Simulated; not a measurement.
# Rh2, a composed functional: a self-consistent calculation at fixed positions

Program: an electronic-structure code (development build), plane waves with its own PAW datasets. The system is an isolated atom, molecule or cluster in a periodic box.

## Input

Lengths are in Å, energies in eV and positions fractional. Keys for the starting density, mixing and convergence are left out.

```yaml
crystal:
  lattice:
    - [11.899232, 0.0, 0.0]
    - [0.0, 11.848653, 0.0]
    - [0.0, 0.0, 11.324622]
  atoms:
    - { symbol: Rh, position: [0.101959, 0.337399, 0.575327] }
    - { symbol: Rh, position: [0.900851, 0.448786, 0.633502] }
kpoints:
  mp_grid: { grid: [1, 1, 1], shift: [0.0, 0.0, 0.0] }
magnetization:
  spin_polarized: false
scf:
  occupations: { method: fermi_dirac, width: 0.0311 }
  lower_state_search: "off"
hamiltonian:
  pseudopotentials: { kind: paw }
  xc: { exchange: { b88: 0.66, pbe: 0.34 }, correlation: pbe }
basis:
  ecutwfc: 420
```

## Result

- Free energy: -12818.0126 eV per cell, -6409.0063 eV per atom (its zero depends on the PAW datasets)
- Energy extrapolated to zero smearing: -12817.9046 eV per cell
- Valence electrons: 34
- k-points at the start of the run: 1
- Spin: not polarised

Electrons near each atom are the smooth valence density's integral over a sphere (radii in Å: Rh 1.40). The spheres may overlap, only waves up to 11 Å⁻¹ are summed, and the values aren't ionic charges.

| Atom | Electrons |
|---|---|
| Rh 1 | 15.72 |
| Rh 2 | 15.72 |

Long-wave Fourier components of the smooth valence density, as its integral over the cell times exp(-iG·r), in electrons:

| h k l | d, Å | Re | Im |
|---|---|---|---|
| 1 0 0 | 11.899 | 26.6 | -0.23 |
| 0 1 0 | 11.849 | -24.2 | -19.2 |
| 0 0 1 | 11.325 | -25.5 | 19.6 |
| 1 1 0 | 8.396 | -24.1 | -18.8 |
| 1 -1 0 | 8.396 | -13.9 | 11.2 |
| 1 0 1 | 8.203 | -22.5 | 17.6 |
| 1 0 -1 | 8.203 | -17.5 | -13.2 |
| 0 1 1 | 8.187 | 27.3 | 0.43 |
| 0 1 -1 | 8.187 | 7.52 | 30.3 |
| 1 1 1 | 6.745 | 30.5 | 0.21 |
| 1 1 -1 | 6.745 | 6.85 | 26.6 |
| 1 -1 1 | 6.745 | 4.99 | -20.9 |
| 1 -1 -1 | 6.745 | 12.4 | -0.30 |
| 2 0 0 | 5.950 | 9.28 | -0.16 |

This state isn't known to be the ground state.
